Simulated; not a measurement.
# AuEu3O6, PBE: a self-consistent calculation at fixed positions

Program: an electronic-structure code (development build), plane waves with its own PAW datasets. The cell is strained, with displaced atoms. It was generated, and needn't be a real material.

## Input

Lengths are in Å, energies in eV and positions fractional. Keys for the starting density, mixing and convergence are left out.

```yaml
crystal:
  lattice:
    - [3.648007, -0.014525, 0.044684]
    - [-0.109797, 5.617941, -0.039159]
    - [-1.477659, -0.169087, 6.854859]
  atoms:
    - { symbol: Au, position: [0.988717, 0.001361, 0.003597] }
    - { symbol: Eu, position: [0.38946, 0.47825, 0.235824] }
    - { symbol: Eu, position: [0.611715, 0.524346, 0.766029] }
    - { symbol: O, position: [0.173936, 0.309404, 0.889339] }
    - { symbol: O, position: [0.841862, 0.691375, 0.113438] }
    - { symbol: O, position: [0.47539, 0.746005, 0.475615] }
    - { symbol: O, position: [0.533214, 0.25959, 0.521589] }
    - { symbol: O, position: [0.134015, 0.790631, 0.792215] }
    - { symbol: O, position: [0.871936, 0.195302, 0.206542] }
    - { symbol: Eu, position: [0.991909, 0.005752, 0.505373] }
kpoints:
  mp_grid: { grid: [5, 3, 3], shift: [0.5, 0.5, 0.0] }
magnetization:
  spin_polarized: false
scf:
  occupations: { method: fermi_dirac }
  lower_state_search: "off"
hamiltonian:
  pseudopotentials: { kind: paw }
  xc: pbe
basis:
  ecutwfc: 420
```

## Result

- Free energy: -42843.6161 eV per cell, -4284.3616 eV per atom (its zero depends on the PAW datasets)
- Energy extrapolated to zero smearing: -42842.5235 eV per cell
- Valence electrons: 106
- k-points at the start of the run: 23
- Spin: not polarised

Electrons near each atom are the smooth valence density's integral over a sphere (radii in Å: Au 1.40, Eu 1.40, O 0.95). The spheres may overlap, only waves up to 11 Å⁻¹ are summed, and the values aren't ionic charges.

| Atom | Electrons |
|---|---|
| Au 1 | 18.27 |
| Eu 2 | 14.86 |
| Eu 3 | 14.87 |
| O 4 | 5.63 |
| O 5 | 5.66 |
| O 6 | 5.68 |
| O 7 | 5.70 |
| O 8 | 5.68 |
| O 9 | 5.74 |
| Eu 10 | 14.84 |

Long-wave Fourier components of the smooth valence density, as its integral over the cell times exp(-iG·r), in electrons:

| h k l | d, Å | Re | Im |
|---|---|---|---|
| 0 0 1 | 6.871 | 5.47 | -0.05 |
| 0 1 0 | 5.615 | 1.35 | -0.24 |
| 0 1 -1 | 4.418 | 3.70 | 0.63 |
| 0 1 1 | 4.281 | -7.09 | 0.00 |
| 1 0 0 | 3.574 | 8.97 | 1.44 |
| 1 0 -1 | 3.466 | 17.4 | 0.13 |
| 0 0 2 | 3.436 | 5.08 | -0.97 |
| 1 -1 0 | 3.056 | 37.8 | 1.87 |
| 1 1 0 | 2.975 | 34.9 | 1.29 |
| 0 1 -2 | 2.973 | 35.6 | 0.64 |
| 1 -1 -1 | 2.966 | -6.54 | 0.18 |
| 1 0 1 | 2.940 | 13.1 | -0.24 |
| 1 1 -1 | 2.933 | -13.5 | 1.08 |
| 0 1 2 | 2.889 | 36.2 | -2.39 |

This state isn't known to be the ground state.
